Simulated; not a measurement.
# Sn2AsGaNa2, r2SCAN: a self-consistent calculation at fixed positions

Program: an electronic-structure code (development build), plane waves with its own PAW datasets. The cell is a crystal's, with a point defect. It was generated, and needn't be a real material.

## Input

Lengths are in Å, energies in eV and positions fractional. Keys for the starting density, mixing and convergence are left out.

```yaml
crystal:
  lattice:
    - [2.028643, 3.46754, 0.001135]
    - [-2.013036, 3.458529, 0.012428]
    - [-0.033096, 0.022948, 11.678833]
  atoms:
    - { symbol: Sn, position: [0.030423, 0.960694, 0.372396] }
    - { symbol: Sn, position: [0.069115, 0.934886, 0.841337] }
    - { symbol: As, position: [0.354347, 0.286632, 0.478097] }
    - { symbol: Ga, position: [0.700339, 0.64707, 0.98007] }
    - { symbol: Na, position: [0.745985, 0.578964, 0.657215] }
    - { symbol: Na, position: [0.355736, 0.249583, 0.134719] }
kpoints:
  mp_grid: { grid: [5, 5, 2], shift: [0.5, 0.0, 0.5] }
magnetization:
  spin_polarized: false
scf:
  occupations: { method: cold, width: 0.1623 }
  lower_state_search: "off"
hamiltonian:
  pseudopotentials: { kind: paw }
  xc: r2scan
basis:
  ecutwfc: 500
```

## Result

- Free energy: -23710.0338 eV per cell, -3951.6723 eV per atom (its zero depends on the PAW datasets)
- Energy extrapolated to zero smearing: -23710.0331 eV per cell
- Valence electrons: 74
- k-points at the start of the run: 25
- Spin: not polarised

Electrons near each atom are the smooth valence density's integral over a sphere (radii in Å: Sn 1.40, As 1.40, Ga 1.40, Na 1.40). The spheres may overlap, only waves up to 11 Å⁻¹ are summed, and the values aren't ionic charges.

| Atom | Electrons |
|---|---|
| Sn 1 | 12.28 |
| Sn 2 | 12.19 |
| As 3 | 14.16 |
| Ga 4 | 11.88 |
| Na 5 | 8.26 |
| Na 6 | 8.23 |

Long-wave Fourier components of the smooth valence density, as its integral over the cell times exp(-iG·r), in electrons:

| h k l | d, Å | Re | Im |
|---|---|---|---|
| 0 0 1 | 11.679 | -2.92 | 1.98 |
| 0 0 2 | 5.839 | 14.6 | 13.7 |
| 0 0 3 | 3.893 | -2.37 | -8.86 |
| 1 0 0 | 3.498 | 3.13 | -3.58 |
| 0 1 0 | 3.484 | 2.77 | -0.73 |
| 1 1 0 | 3.463 | -3.01 | -1.11 |
| 1 0 -1 | 3.353 | 9.38 | 5.31 |
| 1 0 1 | 3.348 | -11.0 | 13.4 |
| 0 1 1 | 3.345 | -13.2 | 7.23 |
| 0 1 -1 | 3.332 | 10.2 | 16.9 |
| 1 1 1 | 3.324 | 9.04 | -7.61 |
| 1 1 -1 | 3.317 | -12.9 | -13.1 |
| 1 0 -2 | 3.004 | -17.1 | -16.4 |
| 0 1 2 | 3.001 | -16.3 | 13.8 |

This state isn't known to be the ground state.
